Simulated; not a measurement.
# BeAgCs2Br6, PBE: a self-consistent calculation at fixed positions

Program: an electronic-structure code (development build), plane waves with its own PAW datasets. The cell is a known structure type with other elements put in, then strained and with its atoms displaced. It was generated, and needn't be a real material.

## Input

Lengths are in Å, energies in eV and positions fractional. Keys for the starting density, mixing and convergence are left out.

```yaml
crystal:
  lattice:
    - [0.007409, 5.375794, 5.429963]
    - [5.416751, 0.011836, 5.425535]
    - [5.420704, 5.37532, 0.007883]
  atoms:
    - { symbol: Be, position: [0.013974, 0.006582, 0.007647] }
    - { symbol: Ag, position: [0.511719, 0.521288, 0.477884] }
    - { symbol: Cs, position: [0.255377, 0.247709, 0.275054] }
    - { symbol: Cs, position: [0.77088, 0.783649, 0.735266] }
    - { symbol: Br, position: [0.251823, 0.783645, 0.218444] }
    - { symbol: Br, position: [0.251715, 0.737199, 0.736136] }
    - { symbol: Br, position: [0.735834, 0.249509, 0.751682] }
    - { symbol: Br, position: [0.76818, 0.229335, 0.254579] }
    - { symbol: Br, position: [0.213913, 0.252608, 0.766992] }
    - { symbol: Br, position: [0.764232, 0.751901, 0.238321] }
kpoints:
  mp_grid: { grid: [3, 3, 3], shift: [0.5, 0.5, 0.0] }
magnetization:
  spin_polarized: false
scf:
  occupations: { method: methfessel_paxton, width: 0.2252 }
  lower_state_search: "off"
hamiltonian:
  pseudopotentials: { kind: paw }
  xc: pbe
basis:
  ecutwfc: 420
```

## Result

- Free energy: -35733.2716 eV per cell, -3573.3272 eV per atom (its zero depends on the PAW datasets)
- Energy extrapolated to zero smearing: -35733.2700 eV per cell
- Valence electrons: 81
- k-points at the start of the run: 14
- Spin: not polarised

Electrons near each atom are the smooth valence density's integral over a sphere (radii in Å: Be 1.31, Ag 1.40, Cs 1.40, Br 1.40). The spheres may overlap, only waves up to 11 Å⁻¹ are summed, and the values aren't ionic charges.

| Atom | Electrons |
|---|---|
| Be 1 | 1.26 |
| Ag 2 | 17.92 |
| Cs 3 | 6.69 |
| Cs 4 | 6.69 |
| Br 5 | 6.07 |
| Br 6 | 6.05 |
| Br 7 | 6.03 |
| Br 8 | 6.05 |
| Br 9 | 6.06 |
| Br 10 | 6.06 |

Long-wave Fourier components of the smooth valence density, as its integral over the cell times exp(-iG·r), in electrons:

| h k l | d, Å | Re | Im |
|---|---|---|---|
| 1 1 1 | 6.249 | -17.0 | 0.94 |
| 1 0 0 | 6.237 | -13.1 | 1.15 |
| 0 0 1 | 6.237 | -15.6 | -2.25 |
| 0 1 0 | 6.231 | -12.5 | 1.92 |
| 1 1 0 | 5.424 | 15.9 | -2.19 |
| 0 1 1 | 5.415 | 16.2 | -0.33 |
| 1 0 1 | 5.370 | 16.0 | 1.07 |
| 1 2 1 | 3.833 | 14.9 | -8.09 |
| 1 0 -1 | 3.831 | 15.4 | -3.91 |
| 2 1 1 | 3.820 | 15.3 | -6.21 |
| 1 1 2 | 3.817 | 15.6 | -2.99 |
| 0 1 -1 | 3.812 | 15.2 | -2.30 |
| 1 -1 0 | 3.809 | 15.7 | 1.83 |
| 2 2 1 | 3.270 | -14.7 | 2.70 |

This state isn't known to be the ground state.
